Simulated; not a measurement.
# B2Tm, PBE: a self-consistent calculation at fixed positions

Program: an electronic-structure code (development build), plane waves with its own PAW datasets. The cell is a known structure type with other elements put in, then strained and with its atoms displaced. It was generated, and needn't be a real material.

## Input

Lengths are in Å, energies in eV and positions fractional. Keys for the starting density, mixing and convergence are left out.

```yaml
crystal:
  lattice:
    - [1.582413, 3.078154, -0.053074]
    - [-1.664219, 3.125385, -0.055938]
    - [0.003295, -0.072406, 3.592902]
  atoms:
    - { symbol: B, position: [0.361247, 0.353224, 0.518778] }
    - { symbol: B, position: [0.717028, 0.644755, 0.521864] }
    - { symbol: Tm, position: [0.997181, 0.986683, 0.000993] }
kpoints:
  mp_grid: { grid: [6, 6, 5], shift: [0.5, 0.5, 0.0] }
magnetization:
  spin_polarized: true
scf:
  occupations: { method: fermi_dirac }
hamiltonian:
  pseudopotentials: { kind: paw }
  xc: pbe
basis:
  ecutwfc: 420
```

## Result

- Free energy: -13224.1467 eV per cell, -4408.0489 eV per atom (its zero depends on the PAW datasets)
- Energy extrapolated to zero smearing: -13224.0426 eV per cell
- Valence electrons: 29
- k-points at the start of the run: 90
- Spin: collinear
- Total spin moment of the cell: about 1.6 μB

Electrons near each atom are the smooth valence density's integral over a sphere (radii in Å: B 1.15, Tm 1.40). The spheres may overlap, only waves up to 11 Å⁻¹ are summed, and the values aren't ionic charges. The spin moments are the program's own, from other spheres that don't overlap.

| Atom | Electrons | Spin moment, μB |
|---|---|---|
| B 1 | 2.88 | 0.00 |
| B 2 | 2.84 | 0.00 |
| Tm 3 | 21.08 | 1.56 |

Long-wave Fourier components of the smooth valence density, as its integral over the cell times exp(-iG·r), in electrons:

| h k l | d, Å | Re | Im |
|---|---|---|---|
| 0 0 1 | 3.591 | 13.8 | 0.36 |
| 1 1 0 | 3.099 | 14.6 | 1.97 |
| 0 1 0 | 2.909 | 13.7 | 1.28 |
| 1 0 0 | 2.843 | 14.1 | 0.55 |
| 1 1 -1 | 2.391 | 14.2 | 1.34 |
| 1 1 1 | 2.304 | 13.7 | 0.94 |
| 0 1 -1 | 2.281 | 13.9 | 1.30 |
| 1 0 -1 | 2.247 | 13.4 | 0.23 |
| 0 1 1 | 2.240 | 13.6 | 0.87 |
| 1 0 1 | 2.212 | 13.2 | -0.09 |
| 0 0 2 | 1.796 | 10.7 | -0.27 |
| 1 2 0 | 1.765 | 10.3 | 1.73 |
| 2 1 0 | 1.722 | 9.94 | 1.00 |
| 1 -1 0 | 1.623 | 9.16 | -0.64 |

This state isn't known to be the ground state. An open f shell has many self-consistent states, and a run often ends in a higher one.
